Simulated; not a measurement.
# Au2InLu, PBE: a self-consistent calculation at fixed positions

Program: an electronic-structure code (development build), plane waves with its own PAW datasets. The cell is strained, with displaced atoms. It was generated, and needn't be a real material.

## Input

Lengths are in Å, energies in eV and positions fractional. Keys for the starting density, mixing and convergence are left out.

```yaml
crystal:
  lattice:
    - [-0.011784, 3.422789, 3.436642]
    - [3.442011, -0.025364, 3.450222]
    - [3.419217, 3.413577, -0.002571]
  atoms:
    - { symbol: Au, position: [0.230572, 0.312179, 0.232023] }
    - { symbol: Au, position: [0.759232, 0.766844, 0.75707] }
    - { symbol: In, position: [0.97413, 0.032747, 0.976177] }
    - { symbol: Lu, position: [0.467981, 0.537673, 0.521879] }
kpoints:
  mp_grid: { grid: [5, 5, 5], shift: [0.5, 0.0, 0.5] }
magnetization:
  spin_polarized: false
scf:
  occupations: { method: fermi_dirac }
  lower_state_search: "off"
hamiltonian:
  pseudopotentials: { kind: paw }
  xc: pbe
basis:
  ecutwfc: 420
```

## Result

- Free energy: -46631.4071 eV per cell, -11657.8518 eV per atom (its zero depends on the PAW datasets)
- Energy extrapolated to zero smearing: -46631.3844 eV per cell
- Valence electrons: 76
- k-points at the start of the run: 63
- Spin: not polarised

Electrons near each atom are the smooth valence density's integral over a sphere (radii in Å: Au 1.40, In 1.40, Lu 1.40). The spheres may overlap, only waves up to 11 Å⁻¹ are summed, and the values aren't ionic charges.

| Atom | Electrons |
|---|---|
| Au 1 | 17.92 |
| Au 2 | 17.93 |
| In 3 | 11.51 |
| Lu 4 | 22.91 |

Long-wave Fourier components of the smooth valence density, as its integral over the cell times exp(-iG·r), in electrons:

| h k l | d, Å | Re | Im |
|---|---|---|---|
| 0 1 0 | 3.993 | -14.0 | 3.72 |
| 1 0 0 | 3.972 | -7.56 | -2.36 |
| 0 0 1 | 3.958 | -8.07 | 4.16 |
| 1 1 1 | 3.954 | -10.9 | 4.50 |
| 1 1 0 | 3.445 | 1.37 | 4.61 |
| 0 1 1 | 3.436 | 0.09 | -1.70 |
| 1 0 1 | 3.431 | 0.74 | 2.05 |
| 1 -1 0 | 2.440 | 36.8 | 13.6 |
| 1 2 1 | 2.437 | 36.7 | -14.3 |
| 0 1 -1 | 2.437 | 38.1 | -8.71 |
| 1 0 -1 | 2.429 | 38.8 | 4.95 |
| 2 1 1 | 2.425 | 39.0 | -0.75 |
| 1 1 2 | 2.416 | 38.2 | -5.70 |
| 1 2 0 | 2.082 | -5.16 | 0.97 |

This state isn't known to be the ground state.
